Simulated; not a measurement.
# O13Mg4P4, r2SCAN: a self-consistent calculation at fixed positions

Program: an electronic-structure code (development build), plane waves with its own PAW datasets. The cell is a crystal's, with a point defect. It was generated, and needn't be a real material.

## Input

Lengths are in Å, energies in eV and positions fractional. Keys for the starting density, mixing and convergence are left out.

```yaml
crystal:
  lattice:
    - [3.26064, 4.312105, 0.02909]
    - [1.913442, -4.089544, 4.410654]
    - [4.137334, -4.165877, -4.614964]
  atoms:
    - { symbol: O, position: [0.97733, 0.001862, 0.99081] }
    - { symbol: O, position: [0.99309, 0.500859, 0.501692] }
    - { symbol: O, position: [0.395646, 0.884197, 0.18147] }
    - { symbol: O, position: [0.389178, 0.393822, 0.668516] }
    - { symbol: O, position: [0.9619, 0.970447, 0.630474] }
    - { symbol: O, position: [0.897686, 0.425161, 0.168736] }
    - { symbol: O, position: [0.615272, 0.105988, 0.827242] }
    - { symbol: O, position: [0.107681, 0.533925, 0.831922] }
    - { symbol: O, position: [0.109424, 0.072533, 0.35547] }
    - { symbol: Mg, position: [0.275603, 0.608927, 0.118905] }
    - { symbol: Mg, position: [0.313476, 0.103992, 0.592302] }
    - { symbol: Mg, position: [0.699848, 0.916296, 0.408193] }
    - { symbol: Mg, position: [0.707446, 0.435442, 0.903251] }
    - { symbol: P, position: [0.227136, 0.540736, 0.65376] }
    - { symbol: P, position: [0.252759, 0.084535, 0.155503] }
    - { symbol: P, position: [0.836336, 0.976604, 0.835579] }
    - { symbol: P, position: [0.782567, 0.435699, 0.317009] }
    - { symbol: O, position: [0.456757, 0.862441, 0.585642] }
    - { symbol: O, position: [0.405797, 0.304825, 0.115186] }
    - { symbol: O, position: [0.59357, 0.694464, 0.899844] }
    - { symbol: O, position: [0.559756, 0.16764, 0.410056] }
kpoints:
  mp_grid: { grid: [4, 3, 3], shift: [0.0, 0.0, 0.0] }
magnetization:
  spin_polarized: false
scf:
  occupations: { method: fermi_dirac }
  lower_state_search: "off"
hamiltonian:
  pseudopotentials: { kind: paw }
  xc: r2scan
basis:
  ecutwfc: 500
```

## Result

- Free energy: -18139.7939 eV per cell, -863.7997 eV per atom (its zero depends on the PAW datasets)
- Energy extrapolated to zero smearing: -18139.7939 eV per cell
- Valence electrons: 138
- k-points at the start of the run: 19
- Spin: not polarised

Electrons near each atom are the smooth valence density's integral over a sphere (radii in Å: O 0.95, Mg 1.40, P 1.39). The spheres may overlap, only waves up to 11 Å⁻¹ are summed, and the values aren't ionic charges.

| Atom | Electrons |
|---|---|
| O 1 | 6.24 |
| O 2 | 6.01 |
| O 3 | 5.89 |
| O 4 | 6.06 |
| O 5 | 5.79 |
| O 6 | 6.19 |
| O 7 | 5.82 |
| O 8 | 5.94 |
| O 9 | 5.77 |
| Mg 10 | 9.70 |
| Mg 11 | 10.60 |
| Mg 12 | 9.67 |
| Mg 13 | 9.45 |
| P 14 | 8.61 |
| P 15 | 8.17 |
| P 16 | 8.58 |
| P 17 | 7.83 |
| O 18 | 5.70 |
| O 19 | 6.11 |
| O 20 | 5.73 |
| O 21 | 5.81 |

Long-wave Fourier components of the smooth valence density, as its integral over the cell times exp(-iG·r), in electrons:

| h k l | d, Å | Re | Im |
|---|---|---|---|
| 0 0 1 | 7.404 | -1.44 | 3.31 |
| 0 1 0 | 5.946 | 6.50 | -7.17 |
| 1 0 0 | 5.083 | -10.4 | -4.13 |
| 0 1 1 | 4.787 | -20.8 | 0.92 |
| 1 -1 0 | 4.681 | -5.98 | 0.51 |
| 0 1 -1 | 4.498 | -19.8 | 6.69 |
| 1 0 -1 | 4.372 | 4.30 | 5.76 |
| 1 -1 -1 | 4.213 | 2.45 | -6.82 |
| 1 0 1 | 4.030 | -3.56 | 1.99 |
| 1 -1 1 | 3.742 | 0.33 | 8.56 |
| 0 0 2 | 3.702 | 6.43 | -4.37 |
| 1 1 0 | 3.365 | -6.21 | 2.77 |
| 0 1 2 | 3.237 | 5.57 | 5.47 |
| 1 0 -2 | 3.125 | 38.7 | 2.04 |

This state isn't known to be the ground state.
